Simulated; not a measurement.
# NaTbSe2, PBE: a self-consistent calculation at fixed positions

Program: an electronic-structure code (development build), plane waves with its own PAW datasets. The cell is a known structure type with other elements put in, then strained and with its atoms displaced. It was generated, and needn't be a real material.

## Input

Lengths are in Å, energies in eV and positions fractional. Keys for the starting density, mixing and convergence are left out.

```yaml
crystal:
  lattice:
    - [2.149784, 3.659247, -0.092316]
    - [-1.878049, 3.502361, 0.013393]
    - [-0.270999, -2.46497, 7.299144]
  atoms:
    - { symbol: Na, position: [0.00336, 0.930763, 0.961668] }
    - { symbol: Tb, position: [0.504084, 0.451375, 0.490217] }
    - { symbol: Se, position: [0.237914, 0.250344, 0.730034] }
    - { symbol: Se, position: [0.698573, 0.834566, 0.283791] }
kpoints:
  mp_grid: { grid: [5, 5, 3], shift: [0.0, 0.0, 0.5] }
magnetization:
  spin_polarized: false
scf:
  occupations: { method: fermi_dirac }
  lower_state_search: "off"
hamiltonian:
  pseudopotentials: { kind: paw }
  xc: pbe
basis:
  ecutwfc: 420
```

## Result

- Free energy: -22368.8866 eV per cell, -5592.2217 eV per atom (its zero depends on the PAW datasets)
- Energy extrapolated to zero smearing: -22368.4810 eV per cell
- Valence electrons: 60
- k-points at the start of the run: 38
- Spin: not polarised

Electrons near each atom are the smooth valence density's integral over a sphere (radii in Å: Na 1.40, Tb 1.40, Se 1.40). The spheres may overlap, only waves up to 11 Å⁻¹ are summed, and the values aren't ionic charges.

| Atom | Electrons |
|---|---|
| Na 1 | 8.25 |
| Tb 2 | 16.94 |
| Se 3 | 15.08 |
| Se 4 | 15.18 |

Long-wave Fourier components of the smooth valence density, as its integral over the cell times exp(-iG·r), in electrons:

| h k l | d, Å | Re | Im |
|---|---|---|---|
| 0 0 1 | 7.265 | -14.0 | 1.18 |
| 0 0 2 | 3.632 | -3.60 | 6.96 |
| 1 0 0 | 3.540 | -8.87 | -0.40 |
| 1 1 -1 | 3.536 | -5.05 | -1.63 |
| 1 0 -1 | 3.493 | -2.66 | -8.51 |
| 1 1 0 | 3.376 | -4.75 | 7.89 |
| 0 1 0 | 3.369 | 0.25 | -2.52 |
| 0 1 -1 | 3.209 | -3.60 | 9.34 |
| 1 1 -2 | 3.014 | 39.7 | 1.80 |
| 1 0 1 | 2.942 | 39.2 | 5.20 |
| 0 1 1 | 2.923 | 34.2 | 2.22 |
| 1 0 -2 | 2.862 | 3.70 | 1.21 |
| 1 1 1 | 2.738 | 1.14 | -0.43 |
| 0 1 -2 | 2.635 | -2.56 | -2.51 |

This state isn't known to be the ground state.
